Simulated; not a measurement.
# Rh2TbGe2, PBE: a self-consistent calculation at fixed positions

Program: an electronic-structure code (development build), plane waves with its own PAW datasets. The cell is strained, with displaced atoms. It was generated, and needn't be a real material.

## Input

Lengths are in Å, energies in eV and positions fractional. Keys for the starting density, mixing and convergence are left out.

```yaml
crystal:
  lattice:
    - [-0.045827, 4.128925, 0.045767]
    - [4.261587, -0.045827, 0.01605]
    - [2.087788, 1.984257, -5.352883]
  atoms:
    - { symbol: Rh, position: [0.737718, 0.236807, 0.520695] }
    - { symbol: Rh, position: [0.276056, 0.790573, 0.490239] }
    - { symbol: Tb, position: [0.970152, 0.998446, 0.002379] }
    - { symbol: Ge, position: [0.390661, 0.397906, 0.197566] }
    - { symbol: Ge, position: [0.597183, 0.629733, 0.761319] }
kpoints:
  mp_grid: { grid: [5, 5, 4], shift: [0.0, 0.5, 0.0] }
magnetization:
  spin_polarized: false
scf:
  occupations: { method: fermi_dirac }
  lower_state_search: "off"
hamiltonian:
  pseudopotentials: { kind: paw }
  xc: pbe
basis:
  ecutwfc: 420
```

## Result

- Free energy: -31337.8569 eV per cell, -6267.5714 eV per atom (its zero depends on the PAW datasets)
- Energy extrapolated to zero smearing: -31337.4089 eV per cell
- Valence electrons: 81
- k-points at the start of the run: 51
- Spin: not polarised

Electrons near each atom are the smooth valence density's integral over a sphere (radii in Å: Rh 1.40, Tb 1.40, Ge 1.40). The spheres may overlap, only waves up to 11 Å⁻¹ are summed, and the values aren't ionic charges.

| Atom | Electrons |
|---|---|
| Rh 1 | 16.23 |
| Rh 2 | 16.24 |
| Tb 3 | 16.85 |
| Ge 4 | 13.14 |
| Ge 5 | 13.37 |

Long-wave Fourier components of the smooth valence density, as the integral over the cell of the density times exp(-iG·r), in electrons:

| h k l | d, Å | Re | Im |
|---|---|---|---|
| 0 0 1 | 5.383 | -8.45 | 1.39 |
| 0 1 0 | 3.972 | 1.80 | 1.19 |
| 0 1 1 | 3.951 | -5.68 | -0.58 |
| 1 0 0 | 3.882 | -7.07 | 2.04 |
| 1 0 1 | 3.826 | -2.08 | -0.41 |
| 1 -1 0 | 2.998 | 9.17 | 3.57 |
| 1 1 1 | 2.933 | 9.90 | 6.99 |
| 0 1 -1 | 2.755 | 14.7 | -1.45 |
| 1 0 -1 | 2.738 | 22.7 | 1.43 |
| 0 1 2 | 2.734 | 18.0 | 1.19 |
| 0 0 2 | 2.691 | 13.4 | -5.94 |
| 1 0 2 | 2.679 | 20.4 | 4.13 |
| 1 -1 -1 | 2.631 | 34.0 | 3.42 |
| 1 -1 1 | 2.607 | 30.8 | 2.35 |

This state isn't known to be the ground state. Spin polarisation was switched off, and a magnetic state may lie much lower.
